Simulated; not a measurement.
# Au2Lu2O4, ωPBEh: a self-consistent calculation at fixed positions

Program: an electronic-structure code (development build), plane waves with its own PAW datasets. The cell is a known structure type with other elements put in, then strained and with its atoms displaced. It was generated, and needn't be a real material.

## Input

Lengths are in Å, energies in eV and positions fractional. Keys for the starting density, mixing and convergence are left out.

```yaml
crystal:
  lattice:
    - [1.645398, 2.861663, -0.019896]
    - [-1.685914, 2.885055, 0.016379]
    - [-0.138286, -0.007742, 12.71194]
  atoms:
    - { symbol: Au, position: [0.35953, 0.298538, 0.249782] }
    - { symbol: Au, position: [0.644464, 0.622688, 0.743777] }
    - { symbol: Lu, position: [0.908198, 0.03859, 0.991824] }
    - { symbol: Lu, position: [0.020206, 0.013167, 0.497257] }
    - { symbol: O, position: [0.373923, 0.239448, 0.090383] }
    - { symbol: O, position: [0.660814, 0.66582, 0.579592] }
    - { symbol: O, position: [0.371421, 0.343688, 0.414669] }
    - { symbol: O, position: [0.705549, 0.625944, 0.910721] }
kpoints:
  mp_grid: { grid: [4, 4, 1], shift: [0, 0, 0] }
magnetization:
  spin_polarized: false
scf:
  occupations: { method: fermi_dirac }
hamiltonian:
  pseudopotentials: { kind: paw }
  xc: wpbeh
basis:
  ecutwfc: 420
```

## Result

The hybrid ran on the mesh above. Its free energy and density were then corrected to a 6×6×2 mesh, by adding the change that a PBE run showed between the two meshes.

- Free energy: -58004.7067 eV per cell, -7250.5883 eV per atom (its zero depends on the PAW datasets)
- Valence electrons: 112
- k-points at the start of the run: 10
- Spin: not polarised

Electrons near each atom are the smooth valence density's integral over a sphere (radii in Å: Au 1.40, Lu 1.40, O 0.95). The spheres may overlap, only waves up to 11 Å⁻¹ are summed, and the values aren't ionic charges.

| Atom | Electrons |
|---|---|
| Au 1 | 17.83 |
| Au 2 | 17.77 |
| Lu 3 | 23.42 |
| Lu 4 | 23.29 |
| O 5 | 5.78 |
| O 6 | 5.80 |
| O 7 | 5.80 |
| O 8 | 5.82 |

Long-wave Fourier components of the smooth valence density, as its integral over the cell times exp(-iG·r), in electrons:

| h k l | d, Å | Re | Im |
|---|---|---|---|
| 0 0 1 | 12.710 | -1.01 | 0.56 |
| 0 0 2 | 6.355 | 21.7 | 1.86 |
| 0 0 3 | 4.237 | -0.02 | 2.15 |
| 0 0 4 | 3.177 | 49.5 | 6.61 |
| 0 1 0 | 2.899 | 14.2 | -9.46 |
| 1 1 0 | 2.873 | 16.4 | -0.32 |
| 1 0 0 | 2.864 | 7.02 | 8.86 |
| 0 1 1 | 2.838 | -24.2 | -9.82 |
| 0 1 -1 | 2.816 | 27.1 | 1.51 |
| 1 0 -1 | 2.806 | 23.5 | 9.09 |
| 1 1 -1 | 2.803 | -29.7 | 2.74 |
| 1 1 1 | 2.802 | 24.7 | 13.7 |
| 1 0 1 | 2.782 | -25.8 | 13.2 |
| 0 1 2 | 2.656 | 39.1 | -3.05 |

This state isn't known to be the ground state.
